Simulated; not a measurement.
# Ir4Cm2, r2SCAN: a self-consistent calculation at fixed positions

Program: an electronic-structure code (development build), plane waves with its own PAW datasets. The cell matches entry 1524325 of the Crystallography Open Database, at 1.031 times its volume per atom.

## Input

Lengths are in Å, energies in eV and positions fractional. Keys for the starting density, mixing and convergence are left out.

```yaml
crystal:
  lattice:
    - [0.0, 3.819336, 3.819336]
    - [3.819336, 0.0, 3.819336]
    - [3.819336, 3.819336, 0.0]
  atoms:
    - { symbol: Ir, position: [0.625, 0.625, 0.625] }
    - { symbol: Ir, position: [0.125, 0.625, 0.625] }
    - { symbol: Ir, position: [0.625, 0.625, 0.125] }
    - { symbol: Ir, position: [0.625, 0.125, 0.625] }
    - { symbol: Cm, position: [0.0, 0.0, 0.0] }
    - { symbol: Cm, position: [0.25, 0.25, 0.25] }
kpoints:
  mp_grid: { grid: [4, 4, 4], shift: [0.0, 0.0, 0.0] }
magnetization:
  spin_polarized: false
scf:
  occupations: { method: fermi_dirac }
  lower_state_search: standard
hamiltonian:
  pseudopotentials: { kind: paw }
  xc: r2scan
basis:
  ecutwfc: 500
```

## Result

- Free energy: -80187.4523 eV per cell, -13364.5754 eV per atom (its zero depends on the PAW datasets)
- Energy extrapolated to zero smearing: -80187.2688 eV per cell
- Valence electrons: 104
- k-points at the start of the run: 36 (the crystal's symmetry wasn't imposed)
- Spin: not polarised

Electrons near each atom are the smooth valence density's integral over a sphere (radii in Å: Ir 1.40, Cm 1.40). The spheres may overlap, only waves up to 11 Å⁻¹ are summed, and the values aren't ionic charges.

| Atom | Electrons |
|---|---|
| Ir 1 | 16.08 |
| Ir 2 | 16.08 |
| Ir 3 | 16.08 |
| Ir 4 | 16.08 |
| Cm 5 | 15.51 |
| Cm 6 | 15.51 |

Long-wave Fourier components of the smooth valence density, as its integral over the cell times exp(-iG·r), in electrons:

| h k l | d, Å | Re | Im |
|---|---|---|---|
| 0 0 1 | 4.410 | -5.54 | 5.54 |
| 0 1 0 | 4.410 | -5.54 | 5.54 |
| 1 0 0 | 4.410 | -5.54 | 5.54 |
| 1 1 1 | 4.410 | -5.54 | -5.54 |
| 0 1 -1 | 2.701 | 16.9 | 0.00 |
| 1 0 -1 | 2.701 | 16.9 | 0.00 |
| 1 1 2 | 2.701 | 16.9 | 0.00 |
| 1 2 1 | 2.701 | 16.9 | 0.00 |
| 1 -1 0 | 2.701 | 16.9 | 0.00 |
| 2 1 1 | 2.701 | 16.9 | 0.00 |
| 0 1 2 | 2.303 | 17.1 | 17.1 |
| 0 2 1 | 2.303 | 17.1 | 17.1 |
| 1 0 2 | 2.303 | 17.1 | 17.1 |
| 1 1 -1 | 2.303 | 17.1 | -17.1 |

This state isn't known to be the ground state.
